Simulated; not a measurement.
# Ba2Ir2O6, PBE: a self-consistent calculation at fixed positions

Program: an electronic-structure code (development build), plane waves with its own PAW datasets. The cell is strained, with displaced atoms. It was generated, and needn't be a real material.

## Input

Lengths are in Å, energies in eV and positions fractional. Keys for the starting density, mixing and convergence are left out.

```yaml
crystal:
  lattice:
    - [4.181393, -0.017659, -4.119153]
    - [0.009108, 4.156387, 0.026768]
    - [4.154537, 0.035876, 4.092297]
  atoms:
    - { symbol: Ba, position: [0.013794, 0.51544, 0.50886] }
    - { symbol: Ba, position: [0.49658, 0.489499, 0.996392] }
    - { symbol: Ir, position: [0.003616, 0.995016, 0.016604] }
    - { symbol: Ir, position: [0.522398, 0.037397, 0.490373] }
    - { symbol: O, position: [0.00999, 0.499479, 0.000529] }
    - { symbol: O, position: [0.510913, 0.545879, 0.512023] }
    - { symbol: O, position: [0.238125, 0.988377, 0.24631] }
    - { symbol: O, position: [0.784023, 0.017912, 0.728311] }
    - { symbol: O, position: [0.235172, 0.998757, 0.777823] }
    - { symbol: O, position: [0.724545, 0.991132, 0.261037] }
kpoints:
  mp_grid: { grid: [3, 4, 3], shift: [0.0, 0.0, 0.5] }
magnetization:
  spin_polarized: false
scf:
  occupations: { method: fermi_dirac }
  lower_state_search: "off"
hamiltonian:
  pseudopotentials: { kind: paw }
  xc: pbe
basis:
  ecutwfc: 420
```

## Result

- Free energy: -39173.2466 eV per cell, -3917.3247 eV per atom (its zero depends on the PAW datasets)
- Energy extrapolated to zero smearing: -39173.0878 eV per cell
- Valence electrons: 90
- k-points at the start of the run: 19
- Spin: not polarised

Electrons near each atom are the smooth valence density's integral over a sphere (radii in Å: Ba 1.40, Ir 1.40, O 0.95). The spheres may overlap, only waves up to 11 Å⁻¹ are summed, and the values aren't ionic charges.

| Atom | Electrons |
|---|---|
| Ba 1 | 7.39 |
| Ba 2 | 7.37 |
| Ir 3 | 16.22 |
| Ir 4 | 16.24 |
| O 5 | 5.64 |
| O 6 | 5.64 |
| O 7 | 5.67 |
| O 8 | 5.62 |
| O 9 | 5.65 |
| O 10 | 5.78 |

Long-wave Fourier components of the smooth valence density, as its integral over the cell times exp(-iG·r), in electrons:

| h k l | d, Å | Re | Im |
|---|---|---|---|
| 1 0 0 | 5.869 | 1.39 | 0.74 |
| 0 0 1 | 5.831 | -0.10 | -1.45 |
| 1 0 1 | 4.168 | 24.1 | -3.18 |
| 0 1 0 | 4.156 | 24.1 | -0.74 |
| 1 0 -1 | 4.105 | 24.0 | -5.61 |
| 0 1 1 | 3.404 | 0.86 | -1.67 |
| 1 -1 0 | 3.402 | 0.29 | -0.53 |
| 1 1 0 | 3.382 | 2.24 | 3.50 |
| 0 1 -1 | 3.365 | -0.88 | 3.36 |
| 1 1 1 | 2.950 | 16.8 | -1.78 |
| 1 -1 -1 | 2.940 | 17.2 | -3.23 |
| 1 -1 1 | 2.936 | 16.6 | -1.08 |
| 2 0 0 | 2.934 | 17.1 | -5.71 |
| 0 0 2 | 2.915 | 16.8 | -1.03 |

This state isn't known to be the ground state.
